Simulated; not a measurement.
# ErInNi4, PBE: a self-consistent calculation at fixed positions

Program: an electronic-structure code (development build), plane waves with its own PAW datasets. The cell is a slab in vacuum. It was generated, and needn't be a real material.

## Input

Lengths are in Å, energies in eV and positions fractional. Keys for the starting density, mixing and convergence are left out.

```yaml
crystal:
  lattice:
    - [5.191429, 0.0, 0.0]
    - [0.069246, 4.979309, 0.0]
    - [0.0, 0.0, 16.085924]
  atoms:
    - { symbol: Er, position: [0.522244, 0.042467, 0.152937] }
    - { symbol: In, position: [0.030772, 0.007544, 0.020375] }
    - { symbol: Ni, position: [0.072222, 0.806403, 0.182289] }
    - { symbol: Ni, position: [0.052281, 0.285558, 0.166499] }
    - { symbol: Ni, position: [0.787779, 0.560337, 0.071127] }
    - { symbol: Ni, position: [0.367883, 0.646369, 0.081943] }
kpoints:
  mp_grid: { grid: [4, 4, 1], shift: [0.5, 0.5, 0.0] }
magnetization:
  spin_polarized: false
scf:
  occupations: { method: fermi_dirac }
  lower_state_search: "off"
hamiltonian:
  pseudopotentials: { kind: paw }
  xc: pbe
basis:
  ecutwfc: 420
```

## Result

- Free energy: -41038.9594 eV per cell, -6839.8266 eV per atom (its zero depends on the PAW datasets)
- Energy extrapolated to zero smearing: -41038.5341 eV per cell
- Valence electrons: 107
- k-points at the start of the run: 8
- Spin: not polarised

Electrons near each atom are the smooth valence density's integral over a sphere (radii in Å: Er 1.40, In 1.40, Ni 1.38). The spheres may overlap, only waves up to 11 Å⁻¹ are summed, and the values aren't ionic charges.

| Atom | Electrons |
|---|---|
| Er 1 | 20.11 |
| In 2 | 11.41 |
| Ni 3 | 17.51 |
| Ni 4 | 17.47 |
| Ni 5 | 17.47 |
| Ni 6 | 17.64 |

Long-wave Fourier components of the smooth valence density, as its integral over the cell times exp(-iG·r), in electrons:

| h k l | d, Å | Re | Im |
|---|---|---|---|
| 0 0 1 | 16.086 | 72.8 | -67.4 |
| 0 0 2 | 8.043 | 4.21 | -78.3 |
| 0 0 3 | 5.362 | -36.3 | -36.5 |
| 1 0 0 | 5.191 | 14.8 | -8.04 |
| 0 1 0 | 4.979 | 5.30 | 12.9 |
| 1 0 1 | 4.940 | -1.10 | -11.4 |
| 1 0 -1 | 4.940 | 15.4 | 6.92 |
| 0 1 1 | 4.757 | 3.82 | 5.17 |
| 0 1 -1 | 4.757 | -6.20 | 18.0 |
| 1 0 2 | 4.361 | -10.4 | 4.71 |
| 1 0 -2 | 4.361 | 1.13 | 11.3 |
| 0 1 2 | 4.234 | -3.62 | 8.98 |
| 0 1 -2 | 4.234 | -20.6 | 9.10 |
| 0 0 4 | 4.021 | -25.3 | 6.40 |

This state isn't known to be the ground state.
